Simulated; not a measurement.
# RuMo2B2, a composed functional +U: a self-consistent calculation at fixed positions

Program: an electronic-structure code (development build), plane waves with its own PAW datasets. The cell is a known structure type with other elements put in, at an estimated volume. It was generated, and needn't be a real material.

## Input

Lengths are in Å, energies in eV and positions fractional. Keys for the starting density, mixing and convergence are left out.

```yaml
crystal:
  lattice:
    - [0.0, 0.0, 3.201758]
    - [3.559187, -2.290566, 1.600879]
    - [3.559187, 2.290566, -1.600879]
  atoms:
    - { symbol: Ru, position: [0.0, 0.0, 0.0] }
    - { symbol: Mo, position: [0.5, 0.7, 0.7] }
    - { symbol: Mo, position: [0.5, 0.3, 0.3] }
    - { symbol: B, position: [0.8, 0.7, 0.3] }
    - { symbol: B, position: [0.2, 0.3, 0.7] }
kpoints:
  mp_grid: { grid: [7, 5, 5], shift: [0.5, 0.5, 0.5] }
magnetization:
  spin_polarized: false
scf:
  occupations: { method: fermi_dirac, width: 0.0162 }
  lower_state_search: "off"
hamiltonian:
  pseudopotentials: { kind: paw }
  xc:
    exchange: { pbe: { weight: 1.0, kappa: 0.515, mu: 0.2394 } }
    correlation: pbe
  hubbard:
    projectors: all-electron-ortho-atomic
    sites: [{ species: Mo, l: d, u_eff: 3.4 }]
basis:
  ecutwfc: 420
```

## Result

- Free energy: -16109.3776 eV per cell, -3221.8755 eV per atom (its zero depends on the PAW datasets)
- Energy extrapolated to zero smearing: -16109.3757 eV per cell
- Valence electrons: 50
- k-points at the start of the run: 54
- Spin: not polarised

Electrons near each atom are the smooth valence density's integral over a sphere (radii in Å: Ru 1.40, Mo 1.40, B 1.15). The spheres may overlap, only waves up to 11 Å⁻¹ are summed, and the values aren't ionic charges.

| Atom | Electrons |
|---|---|
| Ru 1 | 16.09 |
| Mo 2 | 13.07 |
| Mo 3 | 13.07 |
| B 4 | 3.40 |
| B 5 | 3.40 |

Eigenvalues of the Hubbard occupation matrices (for one spin):

- Mo 2 4d: 0.45 0.46 0.54 0.56 0.57
- Mo 3 4d: 0.45 0.46 0.54 0.56 0.57

Long-wave Fourier components of the smooth valence density, as its integral over the cell times exp(-iG·r), in electrons:

| h k l | d, Å | Re | Im |
|---|---|---|---|
| 0 0 1 | 3.852 | 4.55 | 0.00 |
| 0 1 0 | 3.852 | 4.55 | 0.00 |
| 0 1 1 | 3.559 | -0.06 | 0.00 |
| 1 0 -1 | 2.920 | 11.4 | 0.00 |
| 1 1 0 | 2.920 | 11.4 | 0.00 |
| 1 0 0 | 2.624 | -4.04 | 0.00 |
| 1 1 -1 | 2.624 | -4.04 | 0.00 |
| 0 1 -1 | 2.291 | 16.7 | 0.00 |
| 1 0 -2 | 2.112 | 14.3 | 0.00 |
| 1 1 1 | 2.112 | 14.3 | 0.00 |
| 1 2 0 | 2.112 | 14.3 | 0.00 |
| 1 -1 -1 | 2.112 | 14.3 | 0.00 |
| 0 1 2 | 2.107 | 13.6 | 0.00 |
| 0 2 1 | 2.107 | 13.6 | 0.00 |

This state isn't known to be the ground state.
